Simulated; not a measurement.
# C4NSH8F, r2SCAN: a self-consistent calculation at fixed positions

Program: an electronic-structure code (development build), plane waves with its own PAW datasets. The system is an isolated atom, molecule or cluster in a periodic box.

## Input

Lengths are in Å, energies in eV and positions fractional. Keys for the starting density, mixing and convergence are left out.

```yaml
crystal:
  lattice:
    - [13.028371, 0.0, 0.0]
    - [0.0, 12.92266, 0.0]
    - [0.0, 0.0, 13.382292]
  atoms:
    - { symbol: C, position: [0.399625475, 0.445366133, 0.588586638] }
    - { symbol: "N", position: [0.410826705, 0.502499088, 0.493270714] }
    - { symbol: C, position: [0.450552465, 0.432835995, 0.417581575] }
    - { symbol: S, position: [0.592083616, 0.42733285, 0.430259233] }
    - { symbol: C, position: [0.593876454, 0.540291534, 0.510775578] }
    - { symbol: C, position: [0.485283414, 0.588693253, 0.51212365] }
    - { symbol: H, position: [0.35541371, 0.378640171, 0.576686742] }
    - { symbol: H, position: [0.477128102, 0.423467431, 0.613064018] }
    - { symbol: F, position: [0.35473056, 0.504684636, 0.654650984] }
    - { symbol: H, position: [0.422011818, 0.357632348, 0.429348091] }
    - { symbol: H, position: [0.435817641, 0.461658519, 0.345349016] }
    - { symbol: H, position: [0.64526944, 0.598825382, 0.480888289] }
    - { symbol: H, position: [0.615680222, 0.523638442, 0.583827396] }
    - { symbol: H, position: [0.471380499, 0.62487618, 0.582189518] }
    - { symbol: H, position: [0.479722861, 0.642367652, 0.452596864] }
kpoints:
  mp_grid: { grid: [1, 1, 1], shift: [0.0, 0.0, 0.0] }
magnetization:
  spin_polarized: false
scf:
  occupations: { method: fixed }
  lower_state_search: "off"
hamiltonian:
  pseudopotentials: { kind: paw }
  xc: r2scan
basis:
  ecutwfc: 500
```

## Result

- Free energy: -3234.3846 eV per cell, -215.6256 eV per atom (its zero depends on the PAW datasets)
- Valence electrons: 42
- k-points at the start of the run: 1
- Spin: not polarised

Electrons near each atom are the smooth valence density's integral over a sphere (radii in Å: C 1.06, N 1.02, S 1.32, H 0.66, F 0.96). The spheres may overlap, only waves up to 11 Å⁻¹ are summed, and the values aren't ionic charges.

| Atom | Electrons |
|---|---|
| C 1 | 5.24 |
| N 2 | 5.49 |
| C 3 | 4.69 |
| S 4 | 5.67 |
| C 5 | 4.59 |
| C 6 | 4.73 |
| H 7 | 0.96 |
| H 8 | 0.90 |
| F 9 | 6.93 |
| H 10 | 0.93 |
| H 11 | 0.94 |
| H 12 | 0.89 |
| H 13 | 0.95 |
| H 14 | 0.92 |
| H 15 | 0.93 |

Long-wave Fourier components of the smooth valence density, as its integral over the cell times exp(-iG·r), in electrons:

| h k l | d, Å | Re | Im |
|---|---|---|---|
| 0 0 1 | 13.382 | -35.0 | 4.14 |
| 1 0 0 | 13.028 | -33.6 | -7.19 |
| 0 1 0 | 12.923 | -37.4 | -2.09 |
| 1 0 1 | 9.335 | 34.4 | 2.43 |
| 1 0 -1 | 9.335 | 22.5 | 6.22 |
| 0 1 1 | 9.296 | 29.4 | -3.07 |
| 0 1 -1 | 9.296 | 32.5 | 5.60 |
| 1 1 0 | 9.175 | 28.5 | 8.37 |
| 1 -1 0 | 9.175 | 30.9 | 5.47 |
| 1 1 1 | 7.567 | -28.2 | -3.41 |
| 1 1 -1 | 7.567 | -19.7 | -6.39 |
| 1 -1 1 | 7.567 | -33.2 | -0.68 |
| 1 -1 -1 | 7.567 | -19.1 | -6.10 |
| 0 0 2 | 6.691 | 19.3 | -3.88 |

This state isn't known to be the ground state.
